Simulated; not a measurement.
# Ca2F12Ti2, LDA: a self-consistent calculation at fixed positions

Program: an electronic-structure code (development build), plane waves with its own PAW datasets. The cell is a known structure type with other elements put in, at an estimated volume. It was generated, and needn't be a real material.

## Input

Lengths are in Å, energies in eV and positions fractional. Keys for the starting density, mixing and convergence are left out.

```yaml
crystal:
  lattice:
    - [0.0, 9.10937772, 0.0]
    - [5.25930295, 0.0, 0.0]
    - [-2.62965148, 1.51822624, 4.92827145]
  atoms:
    - { symbol: Ca, position: [0.25, 0.25, 0.5], spin: 0.0 }
    - { symbol: Ca, position: [0.75, 0.75, 0.5], spin: 0.0 }
    - { symbol: F, position: [0.0475, 0.2015, 0.79], spin: 0.0 }
    - { symbol: F, position: [0.5475, 0.7015, 0.79], spin: 0.0 }
    - { symbol: F, position: [0.182, 0.723, 0.79], spin: 0.0 }
    - { symbol: F, position: [0.682, 0.223, 0.79], spin: 0.0 }
    - { symbol: F, position: [0.3755, 0.2605, 0.79], spin: 0.0 }
    - { symbol: F, position: [0.8755, 0.7605, 0.79], spin: 0.0 }
    - { symbol: F, position: [0.4525, 0.2985, 0.21], spin: 0.0 }
    - { symbol: F, position: [0.9525, 0.7985, 0.21], spin: 0.0 }
    - { symbol: F, position: [0.318, 0.777, 0.21], spin: 0.0 }
    - { symbol: F, position: [0.818, 0.277, 0.21], spin: 0.0 }
    - { symbol: F, position: [0.1245, 0.2395, 0.21], spin: 0.0 }
    - { symbol: F, position: [0.6245, 0.7395, 0.21], spin: 0.0 }
    - { symbol: Ti, position: [0.0, 0.0, 0.0], spin: 1.0 }
    - { symbol: Ti, position: [0.5, 0.5, 0.0], spin: -1.0 }
kpoints:
  mp_grid: { grid: [2, 4, 4], shift: [0.5, 0.0, 0.5] }
magnetization:
  spin_polarized: true
  magnetic_field: 8.8
scf:
  occupations: { method: methfessel_paxton, width: 0.1267 }
hamiltonian:
  pseudopotentials: { kind: paw }
  xc: lda
total_charge: 2
basis:
  ecutwfc: 420
```

## Result

- Free energy: -17994.5382 eV per cell, -1124.6586 eV per atom (its zero depends on the PAW datasets)
- Energy extrapolated to zero smearing: -17994.5247 eV per cell
- Valence electrons: 126
- k-points at the start of the run: 16
- Spin: collinear
- Total spin moment of the cell: about 2.0 μB

Electrons near each atom are the smooth valence density's integral over a sphere (radii in Å: Ca 1.40, F 0.96, Ti 1.40). The spheres may overlap, only waves up to 11 Å⁻¹ are summed, and the values aren't ionic charges. The spin moments are the program's own, from other spheres that don't overlap.

| Atom | Electrons | Spin moment, μB |
|---|---|---|
| Ca 1 | 8.54 | 0.00 |
| Ca 2 | 8.54 | 0.00 |
| F 3 | 6.60 | 0.16 |
| F 4 | 6.60 | 0.16 |
| F 5 | 6.60 | 0.16 |
| F 6 | 6.60 | 0.16 |
| F 7 | 6.60 | 0.16 |
| F 8 | 6.60 | 0.16 |
| F 9 | 6.60 | 0.16 |
| F 10 | 6.60 | 0.16 |
| F 11 | 6.60 | 0.16 |
| F 12 | 6.60 | 0.16 |
| F 13 | 6.60 | 0.16 |
| F 14 | 6.60 | 0.16 |
| Ti 15 | 11.81 | -0.03 |
| Ti 16 | 11.81 | -0.03 |

Long-wave Fourier components of the smooth valence density, as its integral over the cell times exp(-iG·r), in electrons:

| h k l | d, Å | Re | Im |
|---|---|---|---|
| 0 0 1 | 4.928 | 22.7 | 0.00 |
| 2 0 0 | 4.353 | 7.69 | 0.00 |
| 1 -1 1 | 4.353 | 7.69 | 0.00 |
| 1 1 0 | 4.353 | 7.69 | 0.00 |
| 1 1 -1 | 3.878 | 38.3 | 0.00 |
| 1 -1 0 | 3.878 | 38.3 | 0.00 |
| 2 0 1 | 3.878 | 38.3 | 0.00 |
| 2 0 -1 | 2.870 | 18.9 | 0.00 |
| 1 -1 2 | 2.870 | 18.9 | 0.00 |
| 1 1 1 | 2.870 | 18.9 | 0.00 |
| 0 2 -1 | 2.630 | -5.87 | 0.00 |
| 3 -1 1 | 2.630 | -5.87 | 0.00 |
| 3 1 0 | 2.630 | -5.87 | 0.00 |
| 1 1 -2 | 2.480 | 2.53 | 0.00 |

This state isn't known to be the ground state.
